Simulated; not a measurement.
# Rb2Cd2N6O12, r2SCAN: a self-consistent calculation at fixed positions

Program: an electronic-structure code (development build), plane waves with its own PAW datasets. The cell is disordered. It was generated, and needn't be a real material.

## Input

Lengths are in Å, energies in eV and positions fractional. Keys for the starting density, mixing and convergence are left out.

```yaml
crystal:
  lattice:
    - [7.493563, -0.619941, 2.047611]
    - [1.018937, 6.422067, 1.245846]
    - [-0.21979, 0.798436, 6.982039]
  atoms:
    - { symbol: Rb, position: [0.359614, 0.690223, 0.980028] }
    - { symbol: Rb, position: [0.614496, 0.173808, 0.511395] }
    - { symbol: Cd, position: [0.009049, 0.913525, 0.296533] }
    - { symbol: Cd, position: [0.765369, 0.398077, 0.852644] }
    - { symbol: "N", position: [0.056903, 0.203258, 0.454629] }
    - { symbol: "N", position: [0.506498, 0.924622, 0.234451] }
    - { symbol: "N", position: [0.478559, 0.213983, 0.034067] }
    - { symbol: "N", position: [0.994042, 0.593917, 0.932069] }
    - { symbol: "N", position: [0.467947, 0.641152, 0.44968] }
    - { symbol: "N", position: [0.934712, 0.325032, 0.164021] }
    - { symbol: O, position: [0.748478, 0.013561, 0.062533] }
    - { symbol: O, position: [0.920051, 0.955248, 0.82159] }
    - { symbol: O, position: [0.201404, 0.499893, 0.701633] }
    - { symbol: O, position: [0.305662, 0.217754, 0.293261] }
    - { symbol: O, position: [0.773911, 0.704509, 0.0925] }
    - { symbol: O, position: [0.202779, 0.451663, 0.429593] }
    - { symbol: O, position: [0.909884, 0.745352, 0.67302] }
    - { symbol: O, position: [0.312345, 0.175276, 0.870498] }
    - { symbol: O, position: [0.678349, 0.689985, 0.555927] }
    - { symbol: O, position: [0.926827, 0.487764, 0.368563] }
    - { symbol: O, position: [0.064134, 0.253407, 0.909066] }
    - { symbol: O, position: [0.323772, 0.895399, 0.513884] }
kpoints:
  mp_grid: { grid: [3, 3, 3], shift: [0.0, 0.5, 0.5] }
magnetization:
  spin_polarized: false
scf:
  occupations: { method: fermi_dirac, width: 0.0331 }
  lower_state_search: "off"
hamiltonian:
  pseudopotentials: { kind: paw }
  xc: r2scan
basis:
  ecutwfc: 500
```

## Result

- Free energy: -32151.7058 eV per cell, -1461.4412 eV per atom (its zero depends on the PAW datasets)
- Energy extrapolated to zero smearing: -32151.6766 eV per cell
- Valence electrons: 160
- k-points at the start of the run: 14
- Spin: not polarised

Electrons near each atom are the smooth valence density's integral over a sphere (radii in Å: Rb 1.40, Cd 1.40, N 1.02, O 0.95). The spheres may overlap, only waves up to 11 Å⁻¹ are summed, and the values aren't ionic charges.

| Atom | Electrons |
|---|---|
| Rb 1 | 7.44 |
| Rb 2 | 7.45 |
| Cd 3 | 18.26 |
| Cd 4 | 18.38 |
| N 5 | 4.09 |
| N 6 | 4.13 |
| N 7 | 4.19 |
| N 8 | 4.12 |
| N 9 | 4.09 |
| N 10 | 4.20 |
| O 11 | 5.26 |
| O 12 | 5.17 |
| O 13 | 5.15 |
| O 14 | 5.22 |
| O 15 | 5.22 |
| O 16 | 5.17 |
| O 17 | 5.27 |
| O 18 | 5.23 |
| O 19 | 5.27 |
| O 20 | 5.22 |
| O 21 | 5.25 |
| O 22 | 5.21 |

Long-wave Fourier components of the smooth valence density, as its integral over the cell times exp(-iG·r), in electrons:

| h k l | d, Å | Re | Im |
|---|---|---|---|
| 1 0 0 | 7.585 | 24.1 | 11.4 |
| 0 0 1 | 6.593 | 3.48 | -3.67 |
| 0 1 0 | 6.321 | -2.03 | -3.23 |
| 1 0 1 | 5.545 | -8.59 | 8.90 |
| 0 1 1 | 5.355 | 3.10 | -34.0 |
| 1 1 0 | 5.004 | -3.76 | -3.15 |
| 1 1 1 | 4.885 | 7.26 | -3.31 |
| 1 -1 0 | 4.720 | 3.79 | -9.19 |
| 1 0 -1 | 4.553 | 11.2 | 18.5 |
| 0 1 -1 | 4.042 | -10.6 | 10.9 |
| 1 -1 -1 | 3.997 | -10.2 | 7.47 |
| 2 0 0 | 3.793 | -0.27 | 15.3 |
| 1 -1 1 | 3.696 | -2.11 | -13.9 |
| 2 0 1 | 3.608 | -11.7 | -11.3 |

This state isn't known to be the ground state.
